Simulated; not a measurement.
# SiCo2Zn, PBE: a self-consistent calculation at fixed positions

Program: an electronic-structure code (development build), plane waves with its own PAW datasets. The cell is a known structure type with other elements put in, then strained and with its atoms displaced. It was generated, and needn't be a real material.

## Input

Lengths are in Å, energies in eV and positions fractional. Keys for the starting density, mixing and convergence are left out.

```yaml
crystal:
  lattice:
    - [0.003911, 2.841571, 2.83055]
    - [2.840515, 0.019409, 2.815052]
    - [2.863768, 2.849325, -0.003844]
  atoms:
    - { symbol: Si, position: [0.467955, 0.469187, 0.527141] }
    - { symbol: Co, position: [0.242301, 0.24764, 0.237449] }
    - { symbol: Co, position: [0.720045, 0.731475, 0.777403] }
    - { symbol: Zn, position: [0.029193, 0.972091, 0.995859] }
kpoints:
  mp_grid: { grid: [6, 6, 6], shift: [0.5, 0.5, 0.5] }
magnetization:
  spin_polarized: false
scf:
  occupations: { method: fermi_dirac, width: 0.0177 }
  lower_state_search: "off"
hamiltonian:
  pseudopotentials: { kind: paw }
  xc: pbe
basis:
  ecutwfc: 420
```

## Result

- Free energy: -14208.1350 eV per cell, -3552.0338 eV per atom (its zero depends on the PAW datasets)
- Energy extrapolated to zero smearing: -14208.1339 eV per cell
- Valence electrons: 50
- k-points at the start of the run: 108
- Spin: not polarised

Electrons near each atom are the smooth valence density's integral over a sphere (radii in Å: Si 1.40, Co 1.39, Zn 1.40). The spheres may overlap, only waves up to 11 Å⁻¹ are summed, and the values aren't ionic charges.

| Atom | Electrons |
|---|---|
| Si 1 | 3.75 |
| Co 2 | 17.02 |
| Co 3 | 17.02 |
| Zn 4 | 11.87 |

Long-wave Fourier components of the smooth valence density, as its integral over the cell times exp(-iG·r), in electrons:

| h k l | d, Å | Re | Im |
|---|---|---|---|
| 0 0 1 | 3.289 | 10.9 | 0.31 |
| 1 1 1 | 3.283 | 7.41 | -0.17 |
| 1 0 0 | 3.277 | 5.53 | -2.11 |
| 0 1 0 | 3.253 | 6.04 | 1.19 |
| 0 1 1 | 2.850 | -15.6 | 1.21 |
| 1 0 1 | 2.836 | -15.5 | -3.04 |
| 1 1 0 | 2.825 | -14.9 | -4.15 |
| 1 1 2 | 2.020 | 25.4 | 2.01 |
| 1 0 -1 | 2.013 | 24.8 | 1.77 |
| 2 1 1 | 2.005 | 24.8 | 3.79 |
| 1 -1 0 | 2.001 | 25.0 | -1.22 |
| 1 2 1 | 1.999 | 24.9 | 5.07 |
| 0 1 -1 | 1.997 | 24.9 | 3.05 |
| 0 1 2 | 1.724 | 2.30 | 1.32 |

This state isn't known to be the ground state.
